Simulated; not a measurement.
# CeIr2Si2, BLYP: a self-consistent calculation at fixed positions

Program: an electronic-structure code (development build), plane waves with its own PAW datasets. The cell matches entry 1535978 of the Crystallography Open Database, at 1.035 times its volume per atom.

## Input

Lengths are in Å, energies in eV and positions fractional. Keys for the starting density, mixing and convergence are left out.

```yaml
crystal:
  lattice:
    - [0.0, 4.135565, 0.0]
    - [4.135565, 0.0, 0.0]
    - [2.067782, 2.067782, -5.143711]
  atoms:
    - { symbol: Ce, position: [0.0, 0.0, 0.0] }
    - { symbol: Ir, position: [0.75, 0.25, 0.5] }
    - { symbol: Ir, position: [0.25, 0.75, 0.5] }
    - { symbol: Si, position: [0.3758, 0.3758, 0.2484] }
    - { symbol: Si, position: [0.6242, 0.6242, 0.7516] }
kpoints:
  mp_grid: { grid: [5, 5, 4], shift: [0.5, 0.5, 0.0] }
magnetization:
  spin_polarized: false
scf:
  occupations: { method: fermi_dirac }
  lower_state_search: "off"
hamiltonian:
  pseudopotentials: { kind: paw }
  xc: blyp
basis:
  ecutwfc: 420
```

## Result

- Free energy: -31799.7685 eV per cell, -6359.9537 eV per atom (its zero depends on the PAW datasets)
- Energy extrapolated to zero smearing: -31799.6661 eV per cell
- Valence electrons: 54
- k-points at the start of the run: 33
- Spin: not polarised

Electrons near each atom are the smooth valence density's integral over a sphere (radii in Å: Ce 1.40, Ir 1.40, Si 1.40). The spheres may overlap, only waves up to 11 Å⁻¹ are summed, and the values aren't ionic charges.

| Atom | Electrons |
|---|---|
| Ce 1 | 9.35 |
| Ir 2 | 16.20 |
| Ir 3 | 16.20 |
| Si 4 | 3.89 |
| Si 5 | 3.89 |

Long-wave Fourier components of the smooth valence density, as its integral over the cell times exp(-iG·r), in electrons:

| h k l | d, Å | Re | Im |
|---|---|---|---|
| 0 0 1 | 5.144 | -19.6 | 0.00 |
| 0 1 0 | 3.837 | 3.82 | 0.00 |
| 0 1 1 | 3.837 | 3.82 | 0.00 |
| 1 0 0 | 3.837 | 3.82 | 0.00 |
| 1 0 1 | 3.837 | 3.82 | 0.00 |
| 1 1 1 | 2.924 | -13.1 | 0.00 |
| 1 -1 0 | 2.924 | -13.1 | 0.00 |
| 1 0 -1 | 2.640 | 4.57 | 0.00 |
| 0 1 2 | 2.640 | 4.57 | 0.00 |
| 0 1 -1 | 2.640 | 4.57 | 0.00 |
| 1 0 2 | 2.640 | 4.57 | 0.00 |
| 0 0 2 | 2.572 | 18.6 | 0.00 |
| 1 1 0 | 2.542 | 19.8 | 0.00 |
| 1 1 2 | 2.542 | 19.8 | 0.00 |

This state isn't known to be the ground state.
